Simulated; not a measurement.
# S2Cr2Ge6, a composed functional +U: a self-consistent calculation at fixed positions

Program: an electronic-structure code (development build), plane waves with its own PAW datasets. The cell is a known structure type with other elements put in, then strained and with its atoms displaced. It was generated, and needn't be a real material.

## Input

Lengths are in Å, energies in eV and positions fractional. Keys for the starting density, mixing and convergence are left out.

```yaml
crystal:
  lattice:
    - [5.833047, 0.021415, -0.022151]
    - [-2.897978, 5.06893, 0.008517]
    - [-0.02061, -0.002749, 5.453138]
  atoms:
    - { symbol: S, position: [0.329871, 0.667799, 0.762389] }
    - { symbol: S, position: [0.663096, 0.338769, 0.254895] }
    - { symbol: Cr, position: [0.001623, 0.000266, 0.000452] }
    - { symbol: Cr, position: [0.002892, 0.997528, 0.503585] }
    - { symbol: Ge, position: [0.190293, 0.385221, 0.252355] }
    - { symbol: Ge, position: [0.808148, 0.198199, 0.751247] }
    - { symbol: Ge, position: [0.613429, 0.807436, 0.249021] }
    - { symbol: Ge, position: [0.810816, 0.620046, 0.740745] }
    - { symbol: Ge, position: [0.193756, 0.805092, 0.255233] }
    - { symbol: Ge, position: [0.385721, 0.188273, 0.756443] }
kpoints:
  mp_grid: { grid: [4, 4, 4], shift: [0.0, 0.5, 0.0] }
magnetization:
  spin_polarized: false
scf:
  occupations: { method: fermi_dirac }
  lower_state_search: "off"
hamiltonian:
  pseudopotentials: { kind: paw }
  xc:
    exchange: { pbe: { weight: 1.0, kappa: 0.783, mu: 0.2784 } }
    correlation: pbesol
  hubbard:
    projectors: all-electron-ortho-atomic
    sites: [{ species: Cr, l: d, u_eff: 6.67 }]
basis:
  ecutwfc: 420
```

## Result

- Free energy: -34577.6740 eV per cell, -3457.7674 eV per atom (its zero depends on the PAW datasets)
- Energy extrapolated to zero smearing: -34577.6082 eV per cell
- Valence electrons: 124
- k-points at the start of the run: 32
- Spin: not polarised

Electrons near each atom are the smooth valence density's integral over a sphere (radii in Å: S 1.32, Cr 1.40, Ge 1.40). The spheres may overlap, only waves up to 11 Å⁻¹ are summed, and the values aren't ionic charges.

| Atom | Electrons |
|---|---|
| S 1 | 5.19 |
| S 2 | 5.19 |
| Cr 3 | 13.84 |
| Cr 4 | 13.88 |
| Ge 5 | 13.06 |
| Ge 6 | 13.08 |
| Ge 7 | 13.06 |
| Ge 8 | 13.11 |
| Ge 9 | 13.11 |
| Ge 10 | 13.09 |

Eigenvalues of the Hubbard occupation matrices (for one spin):

- Cr 3 3d: 0.08 0.08 0.80 0.81 0.82
- Cr 4 3d: 0.08 0.09 0.79 0.81 0.82

Long-wave Fourier components of the smooth valence density, as its integral over the cell times exp(-iG·r), in electrons:

| h k l | d, Å | Re | Im |
|---|---|---|---|
| 0 0 1 | 5.453 | -0.41 | 0.21 |
| 0 1 0 | 5.080 | 18.3 | 0.59 |
| 1 0 0 | 5.074 | 18.6 | -0.57 |
| 1 -1 0 | 5.043 | 17.5 | -0.75 |
| 1 0 -1 | 3.728 | 19.1 | -1.09 |
| 0 1 -1 | 3.719 | -19.2 | -1.58 |
| 0 1 1 | 3.715 | 20.4 | -0.28 |
| 1 -1 -1 | 3.713 | -20.5 | 1.03 |
| 1 0 1 | 3.702 | -20.7 | 0.07 |
| 1 -1 1 | 3.691 | 20.4 | 0.90 |
| 1 1 0 | 2.938 | 8.80 | -0.36 |
| 1 -2 0 | 2.919 | 9.42 | -1.41 |
| 2 -1 0 | 2.916 | 9.56 | 0.01 |
| 0 0 2 | 2.727 | -41.4 | 0.61 |

This state isn't known to be the ground state.
